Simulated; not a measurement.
# Li2B2H8Br, a composed functional: a self-consistent calculation at fixed positions

Program: an electronic-structure code (development build), plane waves with its own PAW datasets. The cell is a crystal's, with a point defect. It was generated, and needn't be a real material.

## Input

Lengths are in Å, energies in eV and positions fractional. Keys for the starting density, mixing and convergence are left out.

```yaml
crystal:
  lattice:
    - [2.378756, 4.122443, 0.039109]
    - [-2.345797, 4.103414, -0.00996]
    - [0.079875, 0.027395, 7.786458]
  atoms:
    - { symbol: Li, position: [0.32533, 0.341234, 0.988569] }
    - { symbol: Li, position: [0.65739, 0.67042, 0.504764] }
    - { symbol: B, position: [0.339571, 0.338344, 0.564724] }
    - { symbol: B, position: [0.652277, 0.668215, 0.075558] }
    - { symbol: H, position: [0.336069, 0.317605, 0.425644] }
    - { symbol: H, position: [0.691492, 0.64424, 0.929561] }
    - { symbol: H, position: [0.188206, 0.217068, 0.610056] }
    - { symbol: H, position: [0.773013, 0.417515, 0.114086] }
    - { symbol: H, position: [0.590759, 0.221202, 0.630352] }
    - { symbol: H, position: [0.80275, 0.800308, 0.126044] }
    - { symbol: H, position: [0.225881, 0.564068, 0.625914] }
    - { symbol: H, position: [0.411009, 0.787734, 0.12131] }
    - { symbol: Br, position: [0.980344, 0.956799, 0.294995] }
kpoints:
  mp_grid: { grid: [5, 5, 3], shift: [0.0, 0.0, 0.0] }
magnetization:
  spin_polarized: false
scf:
  occupations: { method: fermi_dirac, width: 0.026 }
  lower_state_search: "off"
hamiltonian:
  pseudopotentials: { kind: paw }
  xc: { exchange: r2scan, correlation: pbe }
total_charge: 1
basis:
  ecutwfc: 500
```

## Result

- Free energy: -3642.1719 eV per cell, -280.1671 eV per atom (its zero depends on the PAW datasets)
- Energy extrapolated to zero smearing: -3642.1628 eV per cell
- Valence electrons: 26
- k-points at the start of the run: 38
- Spin: not polarised

Electrons near each atom are the smooth valence density's integral over a sphere (radii in Å: Li 1.40, B 1.15, H 0.66, Br 1.40). The spheres may overlap, only waves up to 11 Å⁻¹ are summed, and the values aren't ionic charges.

| Atom | Electrons |
|---|---|
| Li 1 | 2.09 |
| Li 2 | 2.17 |
| B 3 | 4.02 |
| B 4 | 3.95 |
| H 5 | 0.86 |
| H 6 | 0.81 |
| H 7 | 0.77 |
| H 8 | 0.90 |
| H 9 | 0.80 |
| H 10 | 0.70 |
| H 11 | 0.91 |
| H 12 | 0.92 |
| Br 13 | 5.81 |

Long-wave Fourier components of the smooth valence density, as its integral over the cell times exp(-iG·r), in electrons:

| h k l | d, Å | Re | Im |
|---|---|---|---|
| 0 0 1 | 7.785 | -1.92 | -5.66 |
| 1 1 0 | 4.113 | -0.95 | 1.62 |
| 1 0 0 | 4.110 | -1.45 | 0.41 |
| 0 1 0 | 4.082 | -1.67 | 0.96 |
| 0 0 2 | 3.893 | 4.21 | -4.28 |
| 1 0 1 | 3.667 | 1.78 | -1.18 |
| 1 1 1 | 3.647 | -1.82 | -6.44 |
| 0 1 -1 | 3.637 | -4.41 | 5.87 |
| 1 1 -1 | 3.626 | 0.29 | 0.32 |
| 1 0 -1 | 3.603 | -3.42 | 5.61 |
| 0 1 1 | 3.594 | 2.29 | -1.42 |
| 1 0 2 | 2.857 | -5.09 | 2.10 |
| 0 1 -2 | 2.838 | -5.07 | -3.06 |
| 1 1 2 | 2.837 | -6.08 | 0.57 |

This state isn't known to be the ground state.
